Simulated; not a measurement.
# ScBr, a composed functional: a self-consistent calculation at fixed positions

Program: an electronic-structure code (development build), plane waves with its own PAW datasets. The cell is a known structure type with other elements put in, then strained and with its atoms displaced. It was generated, and needn't be a real material.

## Input

Lengths are in Å, energies in eV and positions fractional. Keys for the starting density, mixing and convergence are left out.

```yaml
crystal:
  lattice:
    - [0.062977, 2.915748, 2.89021]
    - [2.96204, 0.030729, 2.922459]
    - [2.964224, 2.95018, 0.028545]
  atoms:
    - { symbol: Sc, position: [0.020624, 0.020812, 0.912596] }
    - { symbol: Br, position: [0.502638, 0.533613, 0.513837] }
kpoints:
  mp_grid: { grid: [5, 5, 5], shift: [0.0, 0.0, 0.5] }
magnetization:
  spin_polarized: false
scf:
  occupations: { method: fermi_dirac }
  lower_state_search: "off"
hamiltonian:
  pseudopotentials: { kind: paw }
  xc: { exchange: r2scan, correlation: pbesol }
basis:
  ecutwfc: 500
```

## Result

- Free energy: -4944.2375 eV per cell, -2472.1188 eV per atom (its zero depends on the PAW datasets)
- Energy extrapolated to zero smearing: -4944.2003 eV per cell
- Valence electrons: 18
- k-points at the start of the run: 63
- Spin: not polarised

Electrons near each atom are the smooth valence density's integral over a sphere (radii in Å: Sc 1.40, Br 1.40). The spheres may overlap, only waves up to 11 Å⁻¹ are summed, and the values aren't ionic charges.

| Atom | Electrons |
|---|---|
| Sc 1 | 9.51 |
| Br 2 | 6.26 |

Long-wave Fourier components of the smooth valence density, as its integral over the cell times exp(-iG·r), in electrons:

| h k l | d, Å | Re | Im |
|---|---|---|---|
| 1 1 1 | 3.411 | 3.39 | 3.16 |
| 0 0 1 | 3.367 | 2.47 | 4.00 |
| 0 1 0 | 3.364 | 3.51 | -0.17 |
| 1 0 0 | 3.315 | 3.41 | -0.84 |
| 0 1 1 | 2.931 | 8.22 | 1.79 |
| 1 0 1 | 2.917 | 8.28 | 2.29 |
| 1 1 0 | 2.892 | 8.49 | -2.17 |
| 1 1 2 | 2.091 | 3.85 | 2.89 |
| 1 2 1 | 2.080 | 5.16 | 0.21 |
| 0 1 -1 | 2.055 | 4.27 | -2.84 |
| 2 1 1 | 2.052 | 5.11 | 0.39 |
| 1 -1 0 | 2.045 | 5.12 | 0.17 |
| 1 0 -1 | 2.037 | 4.18 | -2.62 |
| 1 2 2 | 1.785 | 2.44 | 2.40 |

This state isn't known to be the ground state.
